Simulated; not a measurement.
# SbP, a composed functional: a self-consistent calculation at fixed positions

Program: an electronic-structure code (development build), plane waves with its own PAW datasets. The cell is a known structure type with other elements put in, at an estimated volume. It was generated, and needn't be a real material.

## Input

Lengths are in Å, energies in eV and positions fractional. Keys for the starting density, mixing and convergence are left out.

```yaml
crystal:
  lattice:
    - [0.0, 2.950217, 2.950217]
    - [2.950217, 0.0, 2.950217]
    - [2.950217, 2.950217, 0.0]
  atoms:
    - { symbol: Sb, position: [0.0, 0.0, 0.0] }
    - { symbol: P, position: [0.25, 0.25, 0.25] }
kpoints:
  mp_grid: { grid: [3, 3, 3], shift: [0, 0, 0] }
magnetization:
  spin_polarized: false
scf:
  occupations: { method: fermi_dirac }
hamiltonian:
  pseudopotentials: { kind: paw }
  xc:
    exchange: pbe
    correlation: pbe
    exx: { coeff: 0.24, omega: 0.273 }
basis:
  ecutwfc: 420
```

## Result

The hybrid ran on the mesh above. Its free energy and density were then corrected to a 5×5×5 mesh, by adding the change that a PBE run showed between the two meshes.

- Free energy: -7243.3670 eV per cell, -3621.6835 eV per atom (its zero depends on the PAW datasets)
- Valence electrons: 20
- k-points at the start of the run: 4
- Spin: not polarised

Electrons near each atom are the smooth valence density's integral over a sphere (radii in Å: Sb 1.40, P 1.39). The spheres may overlap, only waves up to 11 Å⁻¹ are summed, and the values aren't ionic charges.

| Atom | Electrons |
|---|---|
| Sb 1 | 13.15 |
| P 2 | 4.58 |

Long-wave Fourier components of the smooth valence density, as its integral over the cell times exp(-iG·r), in electrons:

| h k l | d, Å | Re | Im |
|---|---|---|---|
| 0 0 1 | 3.407 | 9.69 | -2.24 |
| 0 1 0 | 3.407 | 9.69 | -2.24 |
| 1 0 0 | 3.407 | 9.69 | -2.24 |
| 1 1 1 | 3.407 | 9.69 | 2.24 |
| 0 1 1 | 2.950 | 7.04 | 0.00 |
| 1 0 1 | 2.950 | 7.04 | 0.00 |
| 1 1 0 | 2.950 | 7.04 | 0.00 |
| 0 1 -1 | 2.086 | 6.62 | 0.00 |
| 1 0 -1 | 2.086 | 6.62 | 0.00 |
| 1 1 2 | 2.086 | 6.62 | 0.00 |
| 1 -1 0 | 2.086 | 6.62 | 0.00 |
| 1 2 1 | 2.086 | 6.62 | 0.00 |
| 2 1 1 | 2.086 | 6.62 | 0.00 |
| 0 1 2 | 1.779 | 5.03 | 0.00 |

This state isn't known to be the ground state.
